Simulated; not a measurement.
# SnHgK2Se4, r2SCAN: a self-consistent calculation at fixed positions

Program: an electronic-structure code (development build), plane waves with its own PAW datasets. The cell is strained, with displaced atoms. It was generated, and needn't be a real material.

## Input

Lengths are in Å, energies in eV and positions fractional. Keys for the starting density, mixing and convergence are left out.

```yaml
crystal:
  lattice:
    - [-4.054198, 4.058562, 3.500006]
    - [4.086555, -4.08415, 3.567276]
    - [4.086288, 4.11624, -3.529713]
  atoms:
    - { symbol: Sn, position: [0.501192, 0.513206, 0.007898] }
    - { symbol: Hg, position: [0.999763, 0.996289, 0.011251] }
    - { symbol: K, position: [0.50858, 0.006852, 0.468593] }
    - { symbol: K, position: [0.027922, 0.509745, 0.530004] }
    - { symbol: Se, position: [0.554952, 0.545232, 0.651429] }
    - { symbol: Se, position: [0.471219, 0.125866, 0.992911] }
    - { symbol: Se, position: [0.901434, 0.915173, 0.330281] }
    - { symbol: Se, position: [0.109382, 0.419903, 0.989475] }
kpoints:
  mp_grid: { grid: [4, 4, 3], shift: [0.5, 0.5, 0.0] }
magnetization:
  spin_polarized: false
scf:
  occupations: { method: gaussian, width: 0.0549 }
  lower_state_search: "off"
hamiltonian:
  pseudopotentials: { kind: paw }
  xc: r2scan
basis:
  ecutwfc: 500
```

## Result

- Free energy: -44870.4686 eV per cell, -5608.8086 eV per atom (its zero depends on the PAW datasets)
- Energy extrapolated to zero smearing: -44870.4686 eV per cell
- Valence electrons: 116
- k-points at the start of the run: 24
- Spin: not polarised

Electrons near each atom are the smooth valence density's integral over a sphere (radii in Å: Sn 1.40, Hg 1.40, K 1.40, Se 1.40). The spheres may overlap, only waves up to 11 Å⁻¹ are summed, and the values aren't ionic charges.

| Atom | Electrons |
|---|---|
| Sn 1 | 12.40 |
| Hg 2 | 18.54 |
| K 3 | 7.82 |
| K 4 | 7.82 |
| Se 5 | 15.01 |
| Se 6 | 15.03 |
| Se 7 | 15.08 |
| Se 8 | 15.15 |

Long-wave Fourier components of the smooth valence density, as its integral over the cell times exp(-iG·r), in electrons:

| h k l | d, Å | Re | Im |
|---|---|---|---|
| 0 0 1 | 5.803 | 27.9 | -1.11 |
| 1 -1 0 | 5.757 | 29.4 | 3.19 |
| 0 1 0 | 5.370 | 1.87 | -4.28 |
| 0 1 -1 | 5.365 | 1.42 | 4.05 |
| 1 0 0 | 5.327 | 0.75 | 0.72 |
| 1 0 -1 | 5.321 | 0.60 | 1.45 |
| 1 -1 1 | 4.087 | 13.0 | -2.02 |
| 1 -1 -1 | 4.086 | 10.6 | 3.69 |
| 1 1 -1 | 3.534 | -10.4 | 4.53 |
| 0 1 1 | 3.261 | 7.49 | -38.0 |
| 0 1 -2 | 3.258 | 1.08 | -37.9 |
| 1 -2 0 | 3.254 | 4.74 | -32.6 |
| 1 -2 1 | 3.253 | 5.94 | -36.9 |
| 1 0 1 | 3.252 | 7.57 | -29.5 |

This state isn't known to be the ground state.
